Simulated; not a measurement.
# Sb2Si2O7, LDA: a self-consistent calculation at fixed positions

Program: an electronic-structure code (development build), plane waves with its own PAW datasets. The cell is a known structure type with other elements put in, at an estimated volume. It was generated, and needn't be a real material.

## Input

Lengths are in Å, energies in eV and positions fractional. Keys for the starting density, mixing and convergence are left out.

```yaml
crystal:
  lattice:
    - [3.389154, 4.400887, 0.0]
    - [3.389154, -4.400887, 0.0]
    - [1.078268, 0.0, -4.692919]
  atoms:
    - { symbol: Sb, position: [0.30771, 0.69229, 0.0] }
    - { symbol: Sb, position: [0.69229, 0.30771, 0.0] }
    - { symbol: Si, position: [0.2203, 0.2203, 0.5899] }
    - { symbol: Si, position: [0.7797, 0.7797, 0.4101] }
    - { symbol: O, position: [0.0, 0.0, 0.5] }
    - { symbol: O, position: [0.3902, 0.3902, 0.2823] }
    - { symbol: O, position: [0.6098, 0.6098, 0.7177] }
    - { symbol: O, position: [0.3912, 0.0784, 0.7817] }
    - { symbol: O, position: [0.9216, 0.6088, 0.2183] }
    - { symbol: O, position: [0.6088, 0.9216, 0.2183] }
    - { symbol: O, position: [0.0784, 0.3912, 0.7817] }
kpoints:
  mp_grid: { grid: [4, 4, 4], shift: [0.0, 0.0, 0.5] }
magnetization:
  spin_polarized: false
scf:
  occupations: { method: methfessel_paxton, width: 0.0128 }
  lower_state_search: "off"
hamiltonian:
  pseudopotentials: { kind: paw }
  xc: lda
basis:
  ecutwfc: 420
```

## Result

- Free energy: -17779.9383 eV per cell, -1616.3580 eV per atom (its zero depends on the PAW datasets)
- Energy extrapolated to zero smearing: -17779.9383 eV per cell
- Valence electrons: 80
- k-points at the start of the run: 20
- Spin: not polarised

Electrons near each atom are the smooth valence density's integral over a sphere (radii in Å: Sb 1.40, Si 1.40, O 0.95). The spheres may overlap, only waves up to 11 Å⁻¹ are summed, and the values aren't ionic charges.

| Atom | Electrons |
|---|---|
| Sb 1 | 13.11 |
| Sb 2 | 13.11 |
| Si 3 | 6.62 |
| Si 4 | 6.62 |
| O 5 | 5.92 |
| O 6 | 5.82 |
| O 7 | 5.82 |
| O 8 | 5.79 |
| O 9 | 5.79 |
| O 10 | 5.79 |
| O 11 | 5.79 |

Long-wave Fourier components of the smooth valence density, as its integral over the cell times exp(-iG·r), in electrons:

| h k l | d, Å | Re | Im |
|---|---|---|---|
| 0 1 0 | 5.284 | -9.48 | 0.00 |
| 1 0 0 | 5.284 | -9.48 | 0.00 |
| 0 0 1 | 4.693 | 16.1 | 0.00 |
| 1 -1 0 | 4.401 | -5.03 | 0.00 |
| 0 1 1 | 3.870 | -4.79 | 0.00 |
| 1 0 1 | 3.870 | -4.79 | 0.00 |
| 1 1 0 | 3.303 | 4.49 | 0.00 |
| 0 1 -1 | 3.233 | -15.4 | 0.00 |
| 1 0 -1 | 3.233 | -15.4 | 0.00 |
| 1 -1 1 | 3.210 | -23.6 | 0.00 |
| 1 -1 -1 | 3.210 | -23.6 | 0.00 |
| 1 1 1 | 3.041 | 23.3 | 0.00 |
| 1 -2 0 | 2.681 | 10.6 | 0.00 |
| 2 -1 0 | 2.681 | 10.6 | 0.00 |

This state isn't known to be the ground state.
